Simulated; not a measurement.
# Au3Cs3Se6, a composed functional: a self-consistent calculation at fixed positions

Program: an electronic-structure code (development build), plane waves with its own PAW datasets. The cell is a known structure type with other elements put in, at an estimated volume. It was generated, and needn't be a real material.

## Input

Lengths are in Å, energies in eV and positions fractional. Keys for the starting density, mixing and convergence are left out.

```yaml
crystal:
  lattice:
    - [4.371122, 0.0, 0.0]
    - [-2.185561, 3.785506, 0.0]
    - [0.0, 0.0, 20.569369]
  atoms:
    - { symbol: Au, position: [0.0, 0.0, 0.0] }
    - { symbol: Cs, position: [0.0, 0.0, 0.5] }
    - { symbol: Au, position: [0.33333, 0.66667, 0.672] }
    - { symbol: Au, position: [0.66667, 0.33333, 0.328] }
    - { symbol: Cs, position: [0.33333, 0.66667, 0.163] }
    - { symbol: Cs, position: [0.66667, 0.33333, 0.837] }
    - { symbol: Se, position: [0.0, 0.0, 0.253] }
    - { symbol: Se, position: [0.0, 0.0, 0.747] }
    - { symbol: Se, position: [0.33333, 0.66667, 0.926] }
    - { symbol: Se, position: [0.66667, 0.33333, 0.074] }
    - { symbol: Se, position: [0.33333, 0.66667, 0.406] }
    - { symbol: Se, position: [0.66667, 0.33333, 0.594] }
kpoints:
  mp_grid: { grid: [5, 5, 1], shift: [0.0, 0.0, 0.5] }
magnetization:
  spin_polarized: false
scf:
  occupations: { method: fermi_dirac, width: 0.0551 }
  lower_state_search: "off"
hamiltonian:
  pseudopotentials: { kind: paw }
  xc:
    exchange: { pbe: { weight: 1.0, kappa: 1.253, mu: 0.1458 } }
    correlation: pbe
basis:
  ecutwfc: 420
```

## Result

- Free energy: -88497.0254 eV per cell, -7374.7521 eV per atom (its zero depends on the PAW datasets)
- Energy extrapolated to zero smearing: -88496.9524 eV per cell
- Valence electrons: 180
- k-points at the start of the run: 5
- Spin: not polarised

Electrons near each atom are the smooth valence density's integral over a sphere (radii in Å: Au 1.40, Cs 1.40, Se 1.40). The spheres may overlap, only waves up to 11 Å⁻¹ are summed, and the values aren't ionic charges.

| Atom | Electrons |
|---|---|
| Au 1 | 17.50 |
| Cs 2 | 6.75 |
| Au 3 | 17.49 |
| Au 4 | 17.49 |
| Cs 5 | 6.79 |
| Cs 6 | 6.79 |
| Se 7 | 14.82 |
| Se 8 | 14.82 |
| Se 9 | 14.82 |
| Se 10 | 14.82 |
| Se 11 | 14.80 |
| Se 12 | 14.80 |

Long-wave Fourier components of the smooth valence density, as its integral over the cell times exp(-iG·r), in electrons:

| h k l | d, Å | Re | Im |
|---|---|---|---|
| 0 0 1 | 20.569 | 2.85 | 0.00 |
| 0 0 2 | 10.285 | -2.09 | 0.00 |
| 0 0 3 | 6.856 | 42.9 | 0.00 |
| 0 0 4 | 5.142 | 2.88 | 0.00 |
| 0 0 5 | 4.114 | 0.28 | 0.00 |
| 0 1 1 | 3.723 | 0.11 | 0.00 |
| 0 1 -1 | 3.723 | 24.7 | 0.00 |
| 1 0 1 | 3.723 | 24.7 | 0.00 |
| 1 0 -1 | 3.723 | 0.11 | 0.00 |
| 1 -1 1 | 3.723 | 0.11 | 0.00 |
| 1 -1 -1 | 3.723 | 24.7 | 0.00 |
| 0 1 2 | 3.553 | -19.7 | 0.00 |
| 0 1 -2 | 3.553 | 1.44 | 0.00 |
| 1 0 2 | 3.553 | 1.44 | 0.00 |

This state isn't known to be the ground state.
